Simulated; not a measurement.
# H8Cl2N4Mn, r2SCAN: a self-consistent calculation at fixed positions

Program: an electronic-structure code (development build), plane waves with its own PAW datasets. The cell is a known structure type with other elements put in, at an estimated volume. It was generated, and needn't be a real material.

## Input

Lengths are in Å, energies in eV and positions fractional. Keys for the starting density, mixing and convergence are left out.

```yaml
crystal:
  lattice:
    - [4.52911798, 3.99005685, 0.0]
    - [4.52911798, -3.99005685, 0.0]
    - [1.11417252, 0.0, -4.00942242]
  atoms:
    - { symbol: H, position: [0.325, 0.999, 0.464] }
    - { symbol: H, position: [0.001, 0.675, 0.536] }
    - { symbol: H, position: [0.675, 0.001, 0.536] }
    - { symbol: H, position: [0.999, 0.325, 0.464] }
    - { symbol: Cl, position: [0.2868, 0.2868, 0.0] }
    - { symbol: Cl, position: [0.7132, 0.7132, 0.0] }
    - { symbol: "N", position: [0.239, 0.855, 0.619] }
    - { symbol: "N", position: [0.145, 0.761, 0.381] }
    - { symbol: "N", position: [0.761, 0.145, 0.381] }
    - { symbol: "N", position: [0.855, 0.239, 0.619] }
    - { symbol: H, position: [0.384, 0.734, 0.67] }
    - { symbol: H, position: [0.266, 0.616, 0.33] }
    - { symbol: H, position: [0.616, 0.266, 0.33] }
    - { symbol: H, position: [0.734, 0.384, 0.67] }
    - { symbol: Mn, position: [0.0, 0.0, 0.0] }
kpoints:
  mp_grid: { grid: [3, 3, 5], shift: [0.0, 0.0, 0.0] }
magnetization:
  spin_polarized: false
scf:
  occupations: { method: fermi_dirac }
  lower_state_search: "off"
hamiltonian:
  pseudopotentials: { kind: paw }
  xc: r2scan
basis:
  ecutwfc: 500
```

## Result

- Free energy: -7741.3475 eV per cell, -516.0898 eV per atom (its zero depends on the PAW datasets)
- Energy extrapolated to zero smearing: -7741.2259 eV per cell
- Valence electrons: 57
- k-points at the start of the run: 16
- Spin: not polarised

Electrons near each atom are the smooth valence density's integral over a sphere (radii in Å: H 0.66, Cl 1.28, N 1.02, Mn 1.40). The spheres may overlap, only waves up to 11 Å⁻¹ are summed, and the values aren't ionic charges.

| Atom | Electrons |
|---|---|
| H 1 | 0.84 |
| H 2 | 0.84 |
| H 3 | 0.84 |
| H 4 | 0.84 |
| Cl 5 | 6.21 |
| Cl 6 | 6.21 |
| N 7 | 5.34 |
| N 8 | 5.34 |
| N 9 | 5.34 |
| N 10 | 5.34 |
| H 11 | 0.83 |
| H 12 | 0.83 |
| H 13 | 0.83 |
| H 14 | 0.83 |
| Mn 15 | 14.34 |

Long-wave Fourier components of the smooth valence density, as its integral over the cell times exp(-iG·r), in electrons:

| h k l | d, Å | Re | Im |
|---|---|---|---|
| 0 1 0 | 5.889 | 16.4 | 0.00 |
| 1 0 0 | 5.889 | 16.4 | 0.00 |
| 1 1 0 | 4.364 | 17.7 | 0.00 |
| 0 0 1 | 4.009 | 6.19 | 0.00 |
| 1 -1 0 | 3.990 | 6.72 | 0.00 |
| 0 1 1 | 3.634 | 5.99 | 0.00 |
| 1 0 1 | 3.634 | 5.99 | 0.00 |
| 1 1 1 | 3.448 | 1.65 | 0.00 |
| 0 1 -1 | 3.067 | 4.85 | 0.00 |
| 1 0 -1 | 3.067 | 4.85 | 0.00 |
| 0 2 0 | 2.945 | -4.60 | 0.00 |
| 2 0 0 | 2.945 | -4.60 | 0.00 |
| 1 -1 1 | 2.828 | 24.8 | 0.00 |
| 1 -1 -1 | 2.828 | 24.8 | 0.00 |

This state isn't known to be the ground state.
